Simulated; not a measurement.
# TlC3H9, RPBE: a self-consistent calculation at fixed positions

Program: an electronic-structure code (development build), plane waves with its own PAW datasets. The system is an isolated atom, molecule or cluster in a periodic box.

## Input

Lengths are in Å, energies in eV and positions fractional. Keys for the starting density, mixing and convergence are left out.

```yaml
crystal:
  lattice:
    - [13.621978, 0.0, 0.0]
    - [0.0, 13.621978, 0.0]
    - [0.0, 0.0, 13.621978]
  atoms:
    - { symbol: Tl, position: [0.5, 0.5, 0.5] }
    - { symbol: C, position: [0.652963136, 0.5, 0.562839828] }
    - { symbol: H, position: [0.64868481, 0.5, 0.642743116] }
    - { symbol: H, position: [0.691739889, 0.434584575, 0.537939522] }
    - { symbol: H, position: [0.691739889, 0.565415425, 0.537939522] }
    - { symbol: C, position: [0.423518432, 0.632469961, 0.562839828] }
    - { symbol: H, position: [0.425657595, 0.628764823, 0.642743116] }
    - { symbol: H, position: [0.460781475, 0.698759327, 0.537939522] }
    - { symbol: H, position: [0.347478636, 0.633343902, 0.537939522] }
    - { symbol: C, position: [0.423518432, 0.367530039, 0.562839828] }
    - { symbol: H, position: [0.425657595, 0.371235177, 0.642743116] }
    - { symbol: H, position: [0.347478636, 0.366656098, 0.537939522] }
    - { symbol: H, position: [0.460781475, 0.301240673, 0.537939522] }
kpoints:
  mp_grid: { grid: [1, 1, 1], shift: [0.0, 0.0, 0.0] }
magnetization:
  spin_polarized: false
scf:
  occupations: { method: gaussian, width: 0.0246 }
  lower_state_search: "off"
hamiltonian:
  pseudopotentials: { kind: paw }
  xc: rpbe
basis:
  ecutwfc: 420
```

## Result

- Free energy: -12358.9656 eV per cell, -950.6897 eV per atom (its zero depends on the PAW datasets)
- Energy extrapolated to zero smearing: -12358.9656 eV per cell
- Valence electrons: 34
- k-points at the start of the run: 1
- Spin: not polarised

Electrons near each atom are the smooth valence density's integral over a sphere (radii in Å: Tl 1.40, C 1.06, H 0.66). The spheres may overlap, only waves up to 11 Å⁻¹ are summed, and the values aren't ionic charges.

| Atom | Electrons |
|---|---|
| Tl 1 | 11.42 |
| C 2 | 4.37 |
| H 3 | 0.87 |
| H 4 | 0.88 |
| H 5 | 0.88 |
| C 6 | 4.37 |
| H 7 | 0.87 |
| H 8 | 0.88 |
| H 9 | 0.88 |
| C 10 | 4.37 |
| H 11 | 0.87 |
| H 12 | 0.88 |
| H 13 | 0.88 |

Long-wave Fourier components of the smooth valence density, as its integral over the cell times exp(-iG·r), in electrons:

| h k l | d, Å | Re | Im |
|---|---|---|---|
| 0 0 1 | 13.622 | -30.9 | 8.31 |
| 0 1 0 | 13.622 | -27.7 | 0.00 |
| 1 0 0 | 13.622 | -27.7 | -0.77 |
| 0 1 1 | 9.632 | 25.3 | -6.16 |
| 0 1 -1 | 9.632 | 25.3 | 6.16 |
| 1 0 1 | 9.632 | 25.6 | -5.48 |
| 1 0 -1 | 9.632 | 25.0 | 6.84 |
| 1 1 0 | 9.632 | 22.4 | -1.40 |
| 1 -1 0 | 9.632 | 22.4 | -1.40 |
| 1 1 1 | 7.865 | -20.1 | 5.60 |
| 1 1 -1 | 7.865 | -21.2 | -3.13 |
| 1 -1 1 | 7.865 | -20.1 | 5.60 |
| 1 -1 -1 | 7.865 | -21.2 | -3.13 |
| 0 0 2 | 6.811 | 23.4 | -13.2 |

This state isn't known to be the ground state.
